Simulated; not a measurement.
# LuSbRh, a composed functional: a self-consistent calculation at fixed positions

Program: an electronic-structure code (development build), plane waves with its own PAW datasets. The cell is a known structure type with other elements put in, then strained and with its atoms displaced. It was generated, and needn't be a real material.

## Input

Lengths are in Å, energies in eV and positions fractional. Keys for the starting density, mixing and convergence are left out.

```yaml
crystal:
  lattice:
    - [-0.095139, 3.236317, 3.258246]
    - [3.168115, -0.112901, 3.276007]
    - [3.075749, 3.161712, -0.020534]
  atoms:
    - { symbol: Lu, position: [0.526316, 0.502632, 0.49588] }
    - { symbol: Sb, position: [0.005413, 0.008277, 0.998126] }
    - { symbol: Rh, position: [0.262317, 0.260455, 0.252176] }
kpoints:
  mp_grid: { grid: [5, 5, 5], shift: [0.0, 0.5, 0.5] }
magnetization:
  spin_polarized: false
scf:
  occupations: { method: fermi_dirac }
  lower_state_search: "off"
hamiltonian:
  pseudopotentials: { kind: paw }
  xc:
    exchange: { pbe: { weight: 1.0, kappa: 0.455, mu: 0.2458 } }
    correlation: lyp
basis:
  ecutwfc: 420
```

## Result

- Free energy: -27633.3928 eV per cell, -9211.1309 eV per atom (its zero depends on the PAW datasets)
- Energy extrapolated to zero smearing: -27633.3496 eV per cell
- Valence electrons: 57
- k-points at the start of the run: 63
- Spin: not polarised

Electrons near each atom are the smooth valence density's integral over a sphere (radii in Å: Lu 1.40, Sb 1.40, Rh 1.40). The spheres may overlap, only waves up to 11 Å⁻¹ are summed, and the values aren't ionic charges.

| Atom | Electrons |
|---|---|
| Lu 1 | 23.00 |
| Sb 2 | 13.26 |
| Rh 3 | 16.44 |

Long-wave Fourier components of the smooth valence density, as its integral over the cell times exp(-iG·r), in electrons:

| h k l | d, Å | Re | Im |
|---|---|---|---|
| 0 1 0 | 3.819 | -9.66 | -13.0 |
| 1 0 0 | 3.792 | -9.51 | -9.85 |
| 0 0 1 | 3.674 | -8.91 | -12.8 |
| 1 1 1 | 3.643 | -6.58 | 14.5 |
| 1 1 0 | 3.277 | 15.8 | -2.43 |
| 1 0 1 | 3.251 | 15.9 | -1.67 |
| 0 1 1 | 3.166 | 15.8 | 0.69 |
| 1 -1 0 | 2.337 | 29.5 | -2.12 |
| 0 1 -1 | 2.322 | 29.5 | -1.48 |
| 2 1 1 | 2.295 | 28.2 | -7.12 |
| 1 0 -1 | 2.278 | 28.7 | -3.52 |
| 1 2 1 | 2.275 | 28.4 | -5.05 |
| 1 1 2 | 2.205 | 27.7 | -3.50 |
| 1 -1 1 | 1.996 | -6.79 | -4.87 |

This state isn't known to be the ground state.
